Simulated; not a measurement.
# PdDy, a composed functional: a self-consistent calculation at fixed positions

Program: an electronic-structure code (development build), plane waves with its own PAW datasets. The cell matches entry 1527910 of the Crystallography Open Database, at 1.028 times its volume per atom.

## Input

Lengths are in Å, energies in eV and positions fractional. Keys for the starting density, mixing and convergence are left out.

```yaml
crystal:
  lattice:
    - [3.51859437, 0.0, 0.0]
    - [0.0, 3.51859437, 0.0]
    - [0.0, 0.0, 3.51859437]
  atoms:
    - { symbol: Pd, position: [0.5, 0.5, 0.5], spin: 1.0 }
    - { symbol: Dy, position: [0.0, 0.0, 0.0], spin: 5.0 }
kpoints:
  mp_grid: { grid: [3, 3, 3], shift: [0, 0, 0] }
magnetization:
  spin_polarized: true
scf:
  occupations: { method: fermi_dirac }
hamiltonian:
  pseudopotentials: { kind: paw }
  xc:
    exchange: pbe
    correlation: pbe
    exx: { coeff: 0.26, omega: 0.132 }
basis:
  ecutwfc: 420
```

## Result

The hybrid ran on the mesh above. Its free energy and density were then corrected to a 5×5×5 mesh, by adding the change that a PBE run showed between the two meshes.

- Free energy: -17583.6240 eV per cell, -8791.8120 eV per atom (its zero depends on the PAW datasets)
- Valence electrons: 38
- Spin: collinear
- Total spin moment of the cell: about 5.9 μB

Electrons near each atom are the smooth valence density's integral over a sphere (radii in Å: Pd 1.40, Dy 1.40). The spheres may overlap, only waves up to 11 Å⁻¹ are summed, and the values aren't ionic charges. The spin moments are the program's own, from other spheres that don't overlap.

| Atom | Electrons | Spin moment, μB |
|---|---|---|
| Pd 1 | 17.34 | 0.23 |
| Dy 2 | 17.67 | 5.36 |

Long-wave Fourier components of the smooth valence density, as its integral over the cell times exp(-iG·r), in electrons:

| h k l | d, Å | Re | Im |
|---|---|---|---|
| 0 0 1 | 3.519 | 0.69 | 0.00 |
| 0 1 0 | 3.519 | 0.68 | 0.00 |
| 1 0 0 | 3.519 | 0.68 | 0.00 |
| 0 1 1 | 2.488 | 20.5 | 0.00 |
| 0 1 -1 | 2.488 | 20.5 | 0.00 |
| 1 0 1 | 2.488 | 20.5 | 0.00 |
| 1 0 -1 | 2.488 | 20.5 | 0.00 |
| 1 1 0 | 2.488 | 20.5 | 0.00 |
| 1 -1 0 | 2.488 | 20.5 | 0.00 |
| 1 1 1 | 2.031 | 1.22 | 0.00 |
| 1 1 -1 | 2.031 | 1.22 | 0.00 |
| 1 -1 1 | 2.031 | 1.22 | 0.00 |
| 1 -1 -1 | 2.031 | 1.22 | 0.00 |
| 0 0 2 | 1.759 | 13.1 | 0.00 |

This state isn't known to be the ground state. An open f shell has many self-consistent states, and a run often ends in a higher one.
